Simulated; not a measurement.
# Nb2N2, a composed functional: a self-consistent calculation at fixed positions

Program: an electronic-structure code (development build), plane waves with its own PAW datasets. The cell is strained, with displaced atoms. It was generated, and needn't be a real material.

## Input

Lengths are in Å, energies in eV and positions fractional. Keys for the starting density, mixing and convergence are left out.

```yaml
crystal:
  lattice:
    - [-2.386619, -0.031025, 2.343347]
    - [2.324125, -0.031639, 2.280853]
    - [-0.000614, 4.603377, -0.062664]
  atoms:
    - { symbol: Nb, position: [0.975911, 0.985878, 1.8e-05], spin: 1.0 }
    - { symbol: Nb, position: [0.497738, 0.501479, 0.478191], spin: 1.0 }
    - { symbol: "N", position: [0.966361, 0.990796, 0.510097], spin: 0.0 }
    - { symbol: "N", position: [0.481637, 0.509639, 0.015218], spin: 0.0 }
kpoints:
  mp_grid: { grid: [5, 6, 4], shift: [0, 0, 0] }
magnetization:
  spin_polarized: true
scf:
  occupations: { method: fermi_dirac }
hamiltonian:
  pseudopotentials: { kind: paw }
  xc:
    exchange: pbe
    correlation: pbe
    exx: { coeff: 0.255, omega: 0.235 }
basis:
  ecutwfc: 420
```

## Result

- Free energy: -9879.1220 eV per cell, -2469.7805 eV per atom (its zero depends on the PAW datasets)
- Energy extrapolated to zero smearing: -9879.0900 eV per cell
- Valence electrons: 36
- k-points at the start of the run: 62
- Spin: collinear, with every site's spin moment under 0.01 μB

Electrons near each atom are the smooth valence density's integral over a sphere (radii in Å: Nb 1.40, N 1.02). The spheres may overlap, only waves up to 11 Å⁻¹ are summed, and the values aren't ionic charges.

| Atom | Electrons |
|---|---|
| Nb 1 | 11.25 |
| Nb 2 | 11.29 |
| N 3 | 4.88 |
| N 4 | 4.91 |

Long-wave Fourier components of the smooth valence density, as its integral over the cell times exp(-iG·r), in electrons:

| h k l | d, Å | Re | Im |
|---|---|---|---|
| 0 0 1 | 4.602 | 0.08 | -1.45 |
| 1 0 0 | 3.344 | -0.14 | 1.40 |
| 0 1 0 | 3.255 | -0.02 | 1.16 |
| 1 0 -1 | 2.730 | 5.80 | -1.39 |
| 0 1 -1 | 2.683 | 5.49 | -0.84 |
| 1 0 1 | 2.681 | 5.44 | 1.27 |
| 0 1 1 | 2.633 | 5.34 | 1.76 |
| 1 -1 0 | 2.355 | 15.0 | 1.28 |
| 1 1 0 | 2.311 | 14.4 | 1.96 |
| 0 0 2 | 2.301 | 14.2 | 0.47 |
| 1 -1 1 | 2.097 | 0.06 | -0.43 |
| 1 -1 -1 | 2.096 | 0.00 | 0.85 |
| 1 1 -1 | 2.088 | 0.02 | 1.12 |
| 1 1 1 | 2.043 | -0.02 | -0.17 |

This state isn't known to be the ground state.
